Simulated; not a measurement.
# Be3F6, PBE: a self-consistent calculation at fixed positions

Program: an electronic-structure code (development build), plane waves with its own PAW datasets. The cell is disordered. It was generated, and needn't be a real material.

## Input

Lengths are in Å, energies in eV and positions fractional. Keys for the starting density, mixing and convergence are left out.

```yaml
crystal:
  lattice:
    - [4.851542, -0.365958, 0.17773]
    - [-0.627278, 5.22384, 0.02845]
    - [-0.01769, -1.15751, 5.098182]
  atoms:
    - { symbol: Be, position: [0.510711, 0.267098, 0.756572] }
    - { symbol: Be, position: [0.145542, 0.748677, 0.536066] }
    - { symbol: Be, position: [0.044382, 0.485768, 0.999206] }
    - { symbol: F, position: [0.674404, 0.866504, 0.479955] }
    - { symbol: F, position: [0.070388, 0.240683, 0.503751] }
    - { symbol: F, position: [0.231082, 0.978147, 0.12326] }
    - { symbol: F, position: [0.772615, 0.100804, 0.177462] }
    - { symbol: F, position: [0.729236, 0.755635, 0.851834] }
    - { symbol: F, position: [0.472428, 0.36549, 0.307448] }
kpoints:
  mp_grid: { grid: [4, 4, 4], shift: [0.0, 0.5, 0.0] }
magnetization:
  spin_polarized: false
scf:
  occupations: { method: fermi_dirac }
  lower_state_search: "off"
hamiltonian:
  pseudopotentials: { kind: paw }
  xc: pbe
basis:
  ecutwfc: 420
```

## Result

- Free energy: -5111.9790 eV per cell, -567.9977 eV per atom (its zero depends on the PAW datasets)
- Energy extrapolated to zero smearing: -5111.8948 eV per cell
- Valence electrons: 48
- k-points at the start of the run: 32
- Spin: not polarised

Electrons near each atom are the smooth valence density's integral over a sphere (radii in Å: Be 1.31, F 0.96). The spheres may overlap, only waves up to 11 Å⁻¹ are summed, and the values aren't ionic charges.

| Atom | Electrons |
|---|---|
| Be 1 | 0.73 |
| Be 2 | 0.68 |
| Be 3 | 0.82 |
| F 4 | 6.51 |
| F 5 | 6.49 |
| F 6 | 6.49 |
| F 7 | 6.43 |
| F 8 | 6.50 |
| F 9 | 6.50 |

Long-wave Fourier components of the smooth valence density, as its integral over the cell times exp(-iG·r), in electrons:

| h k l | d, Å | Re | Im |
|---|---|---|---|
| 0 0 1 | 5.106 | -3.69 | -10.8 |
| 0 1 0 | 5.048 | 11.2 | -2.99 |
| 1 0 0 | 4.777 | -2.22 | 7.41 |
| 0 1 -1 | 4.036 | 13.8 | 10.6 |
| 1 -1 0 | 3.848 | 12.0 | 6.91 |
| 1 0 1 | 3.502 | -3.68 | 3.48 |
| 1 0 -1 | 3.475 | 3.78 | -4.09 |
| 1 -1 1 | 3.351 | -7.04 | -7.52 |
| 0 1 1 | 3.265 | -6.92 | 0.27 |
| 1 1 0 | 3.185 | -4.85 | -0.56 |
| 1 1 -1 | 2.870 | 0.79 | 10.1 |
| 1 -1 -1 | 2.855 | -1.38 | -11.9 |
| 1 1 1 | 2.561 | 9.24 | -10.2 |
| 0 0 2 | 2.553 | 1.84 | 0.06 |

This state isn't known to be the ground state.
